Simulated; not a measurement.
# ZnAu, a composed functional: a self-consistent calculation at fixed positions

Program: an electronic-structure code (development build), plane waves with its own PAW datasets. The cell matches entry 1510322 of the Crystallography Open Database, at 0.980 times its volume per atom.

## Input

Lengths are in Å, energies in eV and positions fractional. Keys for the starting density, mixing and convergence are left out.

```yaml
crystal:
  lattice:
    - [3.125966, 0.0, 0.0]
    - [0.0, 3.125966, 0.0]
    - [0.0, 0.0, 3.125966]
  atoms:
    - { symbol: Zn, position: [0.5, 0.5, 0.5] }
    - { symbol: Au, position: [0.0, 0.0, 0.0] }
kpoints:
  mp_grid: { grid: [6, 6, 6], shift: [0.0, 0.0, 0.0] }
magnetization:
  spin_polarized: false
scf:
  occupations: { method: fermi_dirac }
  lower_state_search: "off"
hamiltonian:
  pseudopotentials: { kind: paw }
  xc: { exchange: { rpbe: 0.21, rpw86: 0.79 }, correlation: pbe }
basis:
  ecutwfc: 420
```

## Result

- Free energy: -16558.7472 eV per cell, -8279.3736 eV per atom (its zero depends on the PAW datasets)
- Energy extrapolated to zero smearing: -16558.7337 eV per cell
- Valence electrons: 31
- k-points at the start of the run: 20
- Spin: not polarised

Electrons near each atom are the smooth valence density's integral over a sphere (radii in Å: Zn 1.40, Au 1.40). The spheres may overlap, only waves up to 11 Å⁻¹ are summed, and the values aren't ionic charges.

| Atom | Electrons |
|---|---|
| Zn 1 | 11.42 |
| Au 2 | 17.86 |

Long-wave Fourier components of the smooth valence density, as its integral over the cell times exp(-iG·r), in electrons:

| h k l | d, Å | Re | Im |
|---|---|---|---|
| 0 0 1 | 3.126 | 3.51 | 0.00 |
| 0 1 0 | 3.126 | 3.51 | 0.00 |
| 1 0 0 | 3.126 | 3.51 | 0.00 |
| 0 1 1 | 2.210 | 15.1 | 0.00 |
| 0 1 -1 | 2.210 | 15.1 | 0.00 |
| 1 0 1 | 2.210 | 15.1 | 0.00 |
| 1 0 -1 | 2.210 | 15.1 | 0.00 |
| 1 1 0 | 2.210 | 15.1 | 0.00 |
| 1 -1 0 | 2.210 | 15.1 | 0.00 |
| 1 1 1 | 1.805 | -0.02 | 0.00 |
| 1 1 -1 | 1.805 | -0.02 | 0.00 |
| 1 -1 1 | 1.805 | -0.02 | 0.00 |
| 1 -1 -1 | 1.805 | -0.02 | 0.00 |
| 0 0 2 | 1.563 | 9.29 | 0.00 |

This state isn't known to be the ground state.
